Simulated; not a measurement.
# Au2Pb2I6, a composed functional: a self-consistent calculation at fixed positions

Program: an electronic-structure code (development build), plane waves with its own PAW datasets. The cell is a known structure type with other elements put in, at an estimated volume. It was generated, and needn't be a real material.

## Input

Lengths are in Å, energies in eV and positions fractional. Keys for the starting density, mixing and convergence are left out.

```yaml
crystal:
  lattice:
    - [3.289499, 3.869333, 5.758058]
    - [3.289499, -3.869333, 5.758058]
    - [8.512338, 0.0, 0.0]
  atoms:
    - { symbol: Au, position: [0.0, 0.0, 0.0] }
    - { symbol: Au, position: [0.5, 0.5, 0.5] }
    - { symbol: Pb, position: [0.7328, 0.7328, 0.7643] }
    - { symbol: Pb, position: [0.2672, 0.2672, 0.2357] }
    - { symbol: I, position: [0.27012, 0.80132, 0.18228] }
    - { symbol: I, position: [0.19868, 0.72988, 0.81772] }
    - { symbol: I, position: [0.72988, 0.19868, 0.81772] }
    - { symbol: I, position: [0.80132, 0.27012, 0.18228] }
    - { symbol: I, position: [0.71716, 0.71716, 0.35074] }
    - { symbol: I, position: [0.28284, 0.28284, 0.64926] }
kpoints:
  mp_grid: { grid: [2, 2, 1], shift: [0, 0, 0] }
magnetization:
  spin_polarized: false
scf:
  occupations: { method: fermi_dirac, width: 0.0104 }
hamiltonian:
  pseudopotentials: { kind: paw }
  xc: { exchange: pbesol, correlation: pbesol, exx: { coeff: 0.225 } }
basis:
  ecutwfc: 420
```

## Result

The hybrid ran on the mesh above. Its free energy and density were then corrected to a 3×3×3 mesh, by adding the change that a PBEsol run showed between the two meshes.

- Free energy: -94407.8906 eV per cell, -9440.7891 eV per atom (its zero depends on the PAW datasets)
- Valence electrons: 168
- k-points at the start of the run: 3
- Spin: not polarised

Electrons near each atom are the smooth valence density's integral over a sphere (radii in Å: Au 1.40, Pb 1.40, I 1.40). The spheres may overlap, only waves up to 11 Å⁻¹ are summed, and the values aren't ionic charges.

| Atom | Electrons |
|---|---|
| Au 1 | 18.08 |
| Au 2 | 17.96 |
| Pb 3 | 11.65 |
| Pb 4 | 11.65 |
| I 5 | 15.11 |
| I 6 | 15.11 |
| I 7 | 15.11 |
| I 8 | 15.11 |
| I 9 | 15.12 |
| I 10 | 15.12 |

Long-wave Fourier components of the smooth valence density, as its integral over the cell times exp(-iG·r), in electrons:

| h k l | d, Å | Re | Im |
|---|---|---|---|
| 0 0 1 | 7.391 | 9.38 | 0.00 |
| 0 1 0 | 6.423 | -3.02 | 0.00 |
| 1 0 0 | 6.423 | -3.02 | 0.00 |
| 1 1 1 | 6.305 | 7.99 | 0.00 |
| 1 1 0 | 5.758 | 36.7 | 0.00 |
| 0 1 1 | 5.690 | 37.8 | 0.00 |
| 1 0 1 | 5.690 | 37.8 | 0.00 |
| 0 1 -1 | 4.295 | 34.5 | 0.00 |
| 1 0 -1 | 4.295 | 34.5 | 0.00 |
| 1 1 2 | 4.197 | 18.3 | 0.00 |
| 1 -1 0 | 3.869 | 22.7 | 0.00 |
| 1 2 1 | 3.838 | 20.0 | 0.00 |
| 2 1 1 | 3.838 | 20.0 | 0.00 |
| 1 1 -1 | 3.733 | 51.6 | 0.00 |

This state isn't known to be the ground state.
